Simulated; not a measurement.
# LaNb, PBEsol with spin-orbit coupling: a self-consistent calculation at fixed positions

Program: an electronic-structure code (development build), plane waves with its own PAW datasets. The cell is a known structure type with other elements put in, at an estimated volume. It was generated, and needn't be a real material.

## Input

Lengths are in Å, energies in eV and positions fractional. Keys for the starting density, mixing and convergence are left out.

```yaml
crystal:
  lattice:
    - [0.0, 3.06714399, 3.06714399]
    - [3.06714399, 0.0, 3.06714399]
    - [3.06714399, 3.06714399, 0.0]
  atoms:
    - { symbol: La, position: [0.0, 0.0, 0.0] }
    - { symbol: Nb, position: [0.5, 0.5, 0.5], spin: 1, spin_axis: [0.70711, 0.70711, 0.0] }
kpoints:
  mp_grid: { grid: [5, 5, 5], shift: [0.0, 0.0, 0.0] }
magnetization:
  noncollinear: true
  spin_orbit: true
scf:
  occupations: { method: methfessel_paxton, width: 0.1927 }
hamiltonian:
  pseudopotentials: { kind: paw_fr }
  xc: pbesol
basis:
  ecutwfc: 420
```

## Result

- Free energy: -10660.0979 eV per cell, -5330.0490 eV per atom (its zero depends on the PAW datasets)
- Energy extrapolated to zero smearing: -10660.0961 eV per cell
- Valence electrons: 24
- k-points at the start of the run: 27
- Spin: spinor wavefunctions
- Total spin moment of the cell: about (0.5, 0.5, 0.0) μB

Electrons near each atom are the smooth valence density's integral over a sphere (radii in Å: La 1.40, Nb 1.40). The spheres may overlap, only waves up to 11 Å⁻¹ are summed, and the values aren't ionic charges. The spin moments are the program's own, under a smooth weight round each atom that overlaps its neighbours', so an atom can show some of a neighbour's spin and they needn't add up to the total.

| Atom | Electrons | Spin moment (x, y, z), μB |
|---|---|---|
| La 1 | 8.42 | 0.04, 0.04, 0.00 |
| Nb 2 | 11.28 | 0.28, 0.28, 0.00 |

Long-wave Fourier components of the smooth valence density, as its integral over the cell times exp(-iG·r), in electrons:

| h k l | d, Å | Re | Im |
|---|---|---|---|
| 0 0 1 | 3.542 | -2.80 | 0.00 |
| 0 1 0 | 3.542 | -2.80 | 0.00 |
| 1 0 0 | 3.542 | -2.80 | 0.00 |
| 1 1 1 | 3.542 | -2.80 | 0.00 |
| 0 1 1 | 3.067 | 11.0 | 0.00 |
| 1 0 1 | 3.067 | 11.0 | 0.00 |
| 1 1 0 | 3.067 | 11.0 | 0.00 |
| 0 1 -1 | 2.169 | 6.21 | 0.00 |
| 1 0 -1 | 2.169 | 6.21 | 0.00 |
| 1 1 2 | 2.169 | 6.21 | 0.00 |
| 1 2 1 | 2.169 | 6.21 | 0.00 |
| 1 -1 0 | 2.169 | 6.21 | 0.00 |
| 2 1 1 | 2.169 | 6.21 | 0.00 |
| 1 1 -1 | 1.850 | -2.23 | 0.00 |

This state isn't known to be the ground state.
